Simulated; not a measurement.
# Sb3Ti2Os, PBE0: a self-consistent calculation at fixed positions

Program: an electronic-structure code (development build), plane waves with its own PAW datasets. The cell is a known structure type with other elements put in, at an estimated volume. It was generated, and needn't be a real material.

## Input

Lengths are in Å, energies in eV and positions fractional. Keys for the starting density, mixing and convergence are left out.

```yaml
crystal:
  lattice:
    - [3.98415836, 0.0, 0.0]
    - [0.0, 3.98415836, 0.0]
    - [0.0, 0.0, 8.77747635]
  atoms:
    - { symbol: Sb, position: [0.0, 0.5, 0.3835], spin: 0.0 }
    - { symbol: Sb, position: [0.5, 0.0, 0.6165], spin: 0.0 }
    - { symbol: Ti, position: [0.0, 0.5, 0.7315], spin: 1.0 }
    - { symbol: Ti, position: [0.5, 0.0, 0.2685], spin: 1.0 }
    - { symbol: Sb, position: [0.5, 0.5, 0.0], spin: 0.0 }
    - { symbol: Os, position: [0.0, 0.0, 0.0], spin: 2.0 }
kpoints:
  mp_grid: { grid: [5, 5, 2], shift: [0, 0, 0] }
magnetization:
  spin_polarized: true
scf:
  occupations: { method: fermi_dirac, width: 0.0243 }
hamiltonian:
  pseudopotentials: { kind: paw }
  xc: pbe0
basis:
  ecutwfc: 420
```

## Result

- Free energy: -35844.7211 eV per cell, -5974.1202 eV per atom (its zero depends on the PAW datasets)
- Energy extrapolated to zero smearing: -35844.7205 eV per cell
- Valence electrons: 85
- k-points at the start of the run: 12
- Spin: collinear
- Total spin moment of the cell: about 0.5 μB

Electrons near each atom are the smooth valence density's integral over a sphere (radii in Å: Sb 1.40, Ti 1.40, Os 1.40). The spheres may overlap, only waves up to 11 Å⁻¹ are summed, and the values aren't ionic charges. The spin moments are the program's own, from other spheres that don't overlap.

| Atom | Electrons | Spin moment, μB |
|---|---|---|
| Sb 1 | 13.07 | 0.06 |
| Sb 2 | 13.07 | 0.06 |
| Ti 3 | 10.52 | -0.48 |
| Ti 4 | 10.52 | -0.48 |
| Sb 5 | 13.17 | 0.03 |
| Os 6 | 14.57 | 1.30 |

Long-wave Fourier components of the smooth valence density, as its integral over the cell times exp(-iG·r), in electrons:

| h k l | d, Å | Re | Im |
|---|---|---|---|
| 0 0 1 | 8.777 | 5.48 | 0.00 |
| 0 0 2 | 4.389 | 8.03 | 0.00 |
| 0 1 0 | 3.984 | 0.73 | 0.00 |
| 1 0 0 | 3.984 | 0.73 | 0.00 |
| 0 1 1 | 3.628 | 0.57 | -2.64 |
| 0 1 -1 | 3.628 | 0.57 | 2.64 |
| 1 0 1 | 3.628 | 0.57 | 2.64 |
| 1 0 -1 | 3.628 | 0.57 | -2.64 |
| 0 1 2 | 2.950 | 0.12 | -14.1 |
| 0 1 -2 | 2.950 | 0.12 | 14.1 |
| 1 0 2 | 2.950 | 0.12 | 14.1 |
| 1 0 -2 | 2.950 | 0.12 | -14.1 |
| 0 0 3 | 2.926 | 32.4 | 0.00 |
| 1 1 0 | 2.817 | -13.4 | 0.00 |

This state isn't known to be the ground state.
